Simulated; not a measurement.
# Au4As4Pt4, PBE: a self-consistent calculation at fixed positions

Program: an electronic-structure code (development build), plane waves with its own PAW datasets. The cell is a known structure type with other elements put in, then strained and with its atoms displaced. It was generated, and needn't be a real material.

## Input

Lengths are in Å, energies in eV and positions fractional. Keys for the starting density, mixing and convergence are left out.

```yaml
crystal:
  lattice:
    - [6.760638, 0.028609, 0.00923]
    - [0.01782, 4.216054, 0.002677]
    - [0.009968, 0.004641, 7.320813]
  atoms:
    - { symbol: Au, position: [0.996626, 0.262103, 0.687746] }
    - { symbol: Au, position: [0.536426, 0.679838, 0.164397] }
    - { symbol: Au, position: [0.552891, 0.190288, 0.832948] }
    - { symbol: Au, position: [0.988379, 0.745435, 0.303396] }
    - { symbol: As, position: [0.339605, 0.182423, 0.450258] }
    - { symbol: As, position: [0.157237, 0.739499, 0.948071] }
    - { symbol: As, position: [0.81326, 0.230607, 0.104672] }
    - { symbol: As, position: [0.674828, 0.76298, 0.582889] }
    - { symbol: Pt, position: [0.232457, 0.219451, 0.090606] }
    - { symbol: Pt, position: [0.338427, 0.731269, 0.592163] }
    - { symbol: Pt, position: [0.67059, 0.191254, 0.395058] }
    - { symbol: Pt, position: [0.829029, 0.72903, 0.91258] }
kpoints:
  mp_grid: { grid: [3, 4, 3], shift: [0.5, 0.5, 0.0] }
magnetization:
  spin_polarized: false
scf:
  occupations: { method: fermi_dirac }
  lower_state_search: "off"
hamiltonian:
  pseudopotentials: { kind: paw }
  xc: pbe
basis:
  ecutwfc: 420
```

## Result

- Free energy: -122110.3787 eV per cell, -10175.8649 eV per atom (its zero depends on the PAW datasets)
- Energy extrapolated to zero smearing: -122110.2952 eV per cell
- Valence electrons: 208
- k-points at the start of the run: 18
- Spin: not polarised

Electrons near each atom are the smooth valence density's integral over a sphere (radii in Å: Au 1.40, As 1.40, Pt 1.40). The spheres may overlap, only waves up to 11 Å⁻¹ are summed, and the values aren't ionic charges.

| Atom | Electrons |
|---|---|
| Au 1 | 17.72 |
| Au 2 | 17.86 |
| Au 3 | 17.84 |
| Au 4 | 17.75 |
| As 5 | 14.71 |
| As 6 | 14.52 |
| As 7 | 14.37 |
| As 8 | 14.55 |
| Pt 9 | 17.07 |
| Pt 10 | 17.35 |
| Pt 11 | 17.44 |
| Pt 12 | 17.34 |

Long-wave Fourier components of the smooth valence density, as its integral over the cell times exp(-iG·r), in electrons:

| h k l | d, Å | Re | Im |
|---|---|---|---|
| 0 0 1 | 7.321 | 5.21 | -2.93 |
| 1 0 0 | 6.760 | -6.11 | 11.4 |
| 1 0 1 | 4.973 | 16.0 | 3.78 |
| 1 0 -1 | 4.960 | 13.8 | 1.11 |
| 0 1 0 | 4.216 | 8.31 | 1.69 |
| 0 0 2 | 3.660 | 12.2 | -7.99 |
| 0 1 1 | 3.655 | -6.14 | 2.40 |
| 0 1 -1 | 3.651 | -6.89 | 0.64 |
| 1 1 0 | 3.591 | -5.86 | 6.14 |
| 1 -1 0 | 3.564 | -4.38 | -5.29 |
| 2 0 0 | 3.380 | -5.35 | -4.28 |
| 1 1 1 | 3.227 | 7.44 | -1.55 |
| 1 0 2 | 3.223 | -20.7 | -9.03 |
| 1 1 -1 | 3.221 | -2.09 | 9.98 |

This state isn't known to be the ground state.
